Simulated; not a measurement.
# Cs2Cu2Cl6, HSE06: a self-consistent calculation at fixed positions

Program: an electronic-structure code (development build), plane waves with its own PAW datasets. The cell is a known structure type with other elements put in, at an estimated volume. It was generated, and needn't be a real material.

## Input

Lengths are in Å, energies in eV and positions fractional. Keys for the starting density, mixing and convergence are left out.

```yaml
crystal:
  lattice:
    - [7.335898, 0.0, 0.0]
    - [-3.667949, 6.353076, 0.0]
    - [0.0, 0.0, 6.143721]
  atoms:
    - { symbol: Cs, position: [0.3333, 0.6667, 0.75] }
    - { symbol: Cs, position: [0.6666, 0.3333, 0.25] }
    - { symbol: Cu, position: [0.0, 0.0, 0.0] }
    - { symbol: Cu, position: [0.0, 0.0, 0.5] }
    - { symbol: Cl, position: [0.1545, 0.8455, 0.25] }
    - { symbol: Cl, position: [0.309, 0.1545, 0.75] }
    - { symbol: Cl, position: [0.1545, 0.309, 0.25] }
    - { symbol: Cl, position: [0.8455, 0.1545, 0.75] }
    - { symbol: Cl, position: [0.691, 0.8455, 0.25] }
    - { symbol: Cl, position: [0.8455, 0.691, 0.75] }
kpoints:
  mp_grid: { grid: [2, 2, 2], shift: [0, 0, 0] }
magnetization:
  spin_polarized: false
scf:
  occupations: { method: fermi_dirac }
hamiltonian:
  pseudopotentials: { kind: paw }
  xc: hse06
basis:
  ecutwfc: 420
```

## Result

The hybrid ran on the mesh above. Its free energy and density were then corrected to a 3×3×3 mesh, by adding the change that a PBE run showed between the two meshes.

- Free energy: -31091.2647 eV per cell, -3109.1265 eV per atom (its zero depends on the PAW datasets)
- Valence electrons: 98
- k-points at the start of the run: 6
- Spin: not polarised

Electrons near each atom are the smooth valence density's integral over a sphere (radii in Å: Cs 1.40, Cu 1.40, Cl 1.28). The spheres may overlap, only waves up to 11 Å⁻¹ are summed, and the values aren't ionic charges.

| Atom | Electrons |
|---|---|
| Cs 1 | 6.65 |
| Cs 2 | 6.65 |
| Cu 3 | 18.23 |
| Cu 4 | 18.23 |
| Cl 5 | 6.20 |
| Cl 6 | 6.20 |
| Cl 7 | 6.20 |
| Cl 8 | 6.20 |
| Cl 9 | 6.20 |
| Cl 10 | 6.20 |

Long-wave Fourier components of the smooth valence density, as its integral over the cell times exp(-iG·r), in electrons:

| h k l | d, Å | Re | Im |
|---|---|---|---|
| 0 1 0 | 6.353 | 37.8 | 0.00 |
| 1 0 0 | 6.353 | 37.8 | 0.00 |
| 1 -1 0 | 6.353 | 37.8 | 0.00 |
| 0 1 1 | 4.416 | -1.60 | 0.00 |
| 0 1 -1 | 4.416 | 1.60 | 0.00 |
| 1 0 1 | 4.416 | 1.60 | 0.00 |
| 1 0 -1 | 4.416 | -1.60 | 0.00 |
| 1 -1 1 | 4.416 | -1.60 | 0.00 |
| 1 -1 -1 | 4.416 | 1.60 | 0.00 |
| 1 1 0 | 3.668 | 31.0 | 0.00 |
| 1 -2 0 | 3.668 | 31.0 | 0.00 |
| 2 -1 0 | 3.668 | 31.0 | 0.01 |
| 0 2 0 | 3.176 | 15.2 | 0.00 |
| 2 0 0 | 3.176 | 15.2 | 0.00 |

This state isn't known to be the ground state.
